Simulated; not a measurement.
# W2, revPBE: a self-consistent calculation at fixed positions

Program: an electronic-structure code (development build), plane waves with its own PAW datasets. The cell is a crystal's, with a point defect. It was generated, and needn't be a real material.

## Input

Lengths are in Å, energies in eV and positions fractional. Keys for the starting density, mixing and convergence are left out.

```yaml
crystal:
  lattice:
    - [0.057981, 3.022994, 3.05693]
    - [3.111875, -0.00419, 3.119101]
    - [3.014314, 2.987604, 0.093371]
  atoms:
    - { symbol: W, position: [0.249593, 0.253292, 0.25461] }
    - { symbol: W, position: [0.753491, 0.751312, 0.716785] }
kpoints:
  mp_grid: { grid: [5, 5, 5], shift: [0.0, 0.0, 0.0] }
magnetization:
  spin_polarized: false
scf:
  occupations: { method: tetrahedron }
  lower_state_search: "off"
hamiltonian:
  pseudopotentials: { kind: paw }
  xc: revpbe
basis:
  ecutwfc: 420
```

## Result

- Free energy: -20782.0465 eV per cell, -10391.0233 eV per atom (its zero depends on the PAW datasets)
- Valence electrons: 28
- k-points at the start of the run: 63
- Spin: not polarised

Electrons near each atom are the smooth valence density's integral over a sphere (radii in Å: W 1.40). The spheres may overlap, only waves up to 11 Å⁻¹ are summed, and the values aren't ionic charges.

| Atom | Electrons |
|---|---|
| W 1 | 11.90 |
| W 2 | 11.90 |

Long-wave Fourier components of the smooth valence density, as its integral over the cell times exp(-iG·r), in electrons:

| h k l | d, Å | Re | Im |
|---|---|---|---|
| 0 1 0 | 3.558 | -0.12 | 0.00 |
| 1 1 1 | 3.551 | 2.01 | 0.13 |
| 1 0 0 | 3.463 | 0.21 | 0.00 |
| 0 0 1 | 3.409 | -2.03 | -0.18 |
| 1 1 0 | 3.038 | -14.5 | 0.35 |
| 0 1 1 | 3.031 | -14.3 | -1.08 |
| 1 0 1 | 3.007 | -14.2 | -1.14 |
| 1 2 1 | 2.203 | 9.22 | 0.47 |
| 1 -1 0 | 2.149 | 8.92 | 0.04 |
| 2 1 1 | 2.149 | 8.87 | 0.50 |
| 0 1 -1 | 2.126 | 8.67 | -0.91 |
| 1 1 2 | 2.120 | 8.41 | 1.32 |
| 1 0 -1 | 2.093 | 8.46 | -0.84 |
| 2 2 1 | 1.859 | -0.78 | -0.03 |

This state isn't known to be the ground state.
